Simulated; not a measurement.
# Sb8Ti4, r2SCAN: a self-consistent calculation at fixed positions

Program: an electronic-structure code (development build), plane waves with its own PAW datasets. The cell is a slab in vacuum. It was generated, and needn't be a real material.

## Input

Lengths are in Å, energies in eV and positions fractional. Keys for the starting density, mixing and convergence are left out.

```yaml
crystal:
  lattice:
    - [5.513124, 0.0, 0.0]
    - [-1.430672, -5.384693, 0.0]
    - [0.0, 0.0, 16.583421]
  atoms:
    - { symbol: Sb, position: [0.524335, 0.729837, 0.038445] }
    - { symbol: Sb, position: [0.944096, 0.371398, 0.298562] }
    - { symbol: Sb, position: [0.951056, 0.338701, 0.100303] }
    - { symbol: Sb, position: [0.368198, 0.969973, 0.362245] }
    - { symbol: Sb, position: [0.855859, 0.819065, 0.232691] }
    - { symbol: Sb, position: [0.269335, 0.428214, 0.488204] }
    - { symbol: Sb, position: [0.474806, 0.221421, 0.173445] }
    - { symbol: Sb, position: [0.86274, 0.811951, 0.445827] }
    - { symbol: Ti, position: [0.075076, 0.922758, 0.076504] }
    - { symbol: Ti, position: [0.518781, 0.482094, 0.331688] }
    - { symbol: Ti, position: [0.273127, 0.66722, 0.195961] }
    - { symbol: Ti, position: [0.710351, 0.261577, 0.469841] }
kpoints:
  mp_grid: { grid: [4, 4, 1], shift: [0.0, 0.5, 0.0] }
magnetization:
  spin_polarized: false
scf:
  occupations: { method: methfessel_paxton, width: 0.2656 }
  lower_state_search: "off"
hamiltonian:
  pseudopotentials: { kind: paw }
  xc: r2scan
basis:
  ecutwfc: 500
```

## Result

- Free energy: -62010.1737 eV per cell, -5167.5145 eV per atom (its zero depends on the PAW datasets)
- Energy extrapolated to zero smearing: -62010.1725 eV per cell
- Valence electrons: 168
- k-points at the start of the run: 8
- Spin: not polarised

Electrons near each atom are the smooth valence density's integral over a sphere (radii in Å: Sb 1.40, Ti 1.40). The spheres may overlap, only waves up to 11 Å⁻¹ are summed, and the values aren't ionic charges.

| Atom | Electrons |
|---|---|
| Sb 1 | 13.03 |
| Sb 2 | 13.23 |
| Sb 3 | 13.22 |
| Sb 4 | 13.12 |
| Sb 5 | 13.22 |
| Sb 6 | 13.06 |
| Sb 7 | 13.16 |
| Sb 8 | 13.07 |
| Ti 9 | 10.74 |
| Ti 10 | 10.95 |
| Ti 11 | 10.97 |
| Ti 12 | 10.67 |

Long-wave Fourier components of the smooth valence density, as its integral over the cell times exp(-iG·r), in electrons:

| h k l | d, Å | Re | Im |
|---|---|---|---|
| 0 0 1 | 16.583 | -10.9 | -99.9 |
| 0 0 2 | 8.292 | 8.12 | -4.01 |
| 0 0 3 | 5.528 | -14.9 | -28.9 |
| 0 1 0 | 5.385 | -10.5 | 2.65 |
| 1 0 0 | 5.328 | -0.29 | 1.99 |
| 0 1 1 | 5.122 | 8.97 | 16.5 |
| 0 1 -1 | 5.122 | 6.53 | 7.30 |
| 1 0 1 | 5.073 | 4.54 | -5.74 |
| 1 0 -1 | 5.073 | 1.81 | -2.43 |
| 0 1 2 | 4.516 | 0.00 | 0.81 |
| 0 1 -2 | 4.516 | 2.40 | 1.87 |
| 1 0 2 | 4.482 | -8.79 | -8.23 |
| 1 0 -2 | 4.482 | 4.85 | 10.2 |
| 1 -1 0 | 4.393 | 1.40 | 1.89 |

This state isn't known to be the ground state.
